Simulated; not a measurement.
# B3N6LiSr4, a composed functional: a self-consistent calculation at fixed positions

Program: an electronic-structure code (development build), plane waves with its own PAW datasets. The cell is strained, with displaced atoms. It was generated, and needn't be a real material.

## Input

Lengths are in Å, energies in eV and positions fractional. Keys for the starting density, mixing and convergence are left out.

```yaml
crystal:
  lattice:
    - [-3.76136, 3.736917, 3.655286]
    - [3.863989, -3.784446, 3.805445]
    - [3.729301, 3.752387, -3.702815]
  atoms:
    - { symbol: B, position: [0.991032, 0.505576, 0.509839] }
    - { symbol: B, position: [0.499054, 0.998143, 0.493681] }
    - { symbol: B, position: [0.503125, 0.493295, 0.999706] }
    - { symbol: "N", position: [0.009766, 0.322389, 0.320929] }
    - { symbol: "N", position: [0.313458, 0.008626, 0.317742] }
    - { symbol: "N", position: [0.005683, 0.69597, 0.688126] }
    - { symbol: "N", position: [0.681562, 0.000684, 0.681168] }
    - { symbol: "N", position: [0.315449, 0.317243, 0.997399] }
    - { symbol: "N", position: [0.69728, 0.684109, 0.008626] }
    - { symbol: Li, position: [0.992758, 0.987307, 0.982335] }
    - { symbol: Sr, position: [0.510774, 0.516074, 0.515673] }
    - { symbol: Sr, position: [0.499511, 0.011952, 0.010698] }
    - { symbol: Sr, position: [0.999769, 0.998312, 0.497941] }
    - { symbol: Sr, position: [0.017374, 0.506958, 0.0155] }
kpoints:
  mp_grid: { grid: [4, 4, 4], shift: [0.0, 0.5, 0.0] }
magnetization:
  spin_polarized: false
scf:
  occupations: { method: fermi_dirac }
  lower_state_search: "off"
hamiltonian:
  pseudopotentials: { kind: paw }
  xc: { exchange: r2scan, correlation: pbe }
basis:
  ecutwfc: 500
```

## Result

- Free energy: -17220.4003 eV per cell, -1230.0286 eV per atom (its zero depends on the PAW datasets)
- Energy extrapolated to zero smearing: -17220.4003 eV per cell
- Valence electrons: 82
- k-points at the start of the run: 32
- Spin: not polarised

Electrons near each atom are the smooth valence density's integral over a sphere (radii in Å: B 1.15, N 1.02, Li 1.40, Sr 1.40). The spheres may overlap, only waves up to 11 Å⁻¹ are summed, and the values aren't ionic charges.

| Atom | Electrons |
|---|---|
| B 1 | 3.94 |
| B 2 | 4.12 |
| B 3 | 4.19 |
| N 4 | 4.94 |
| N 5 | 5.06 |
| N 6 | 5.12 |
| N 7 | 5.07 |
| N 8 | 5.11 |
| N 9 | 5.04 |
| Li 10 | 2.74 |
| Sr 11 | 8.06 |
| Sr 12 | 8.06 |
| Sr 13 | 8.08 |
| Sr 14 | 8.06 |

Long-wave Fourier components of the smooth valence density, as its integral over the cell times exp(-iG·r), in electrons:

| h k l | d, Å | Re | Im |
|---|---|---|---|
| 0 1 0 | 5.394 | 2.23 | 0.74 |
| 1 -1 0 | 5.353 | 2.61 | -0.84 |
| 0 1 -1 | 5.318 | 1.82 | -0.70 |
| 0 0 1 | 5.309 | 1.89 | -0.37 |
| 1 0 0 | 5.252 | 2.41 | -0.42 |
| 1 0 -1 | 5.249 | 2.26 | -0.43 |
| 1 -1 -1 | 3.796 | -5.51 | -1.97 |
| 1 -1 1 | 3.744 | -5.39 | 0.52 |
| 1 1 -1 | 3.729 | -5.39 | 0.29 |
| 1 -2 0 | 3.127 | -10.6 | -1.92 |
| 0 2 -1 | 3.101 | -9.64 | 0.73 |
| 1 -2 1 | 3.098 | -10.8 | -1.05 |
| 0 1 1 | 3.096 | -10.6 | -0.41 |
| 1 1 0 | 3.066 | -10.6 | 1.18 |

This state isn't known to be the ground state.
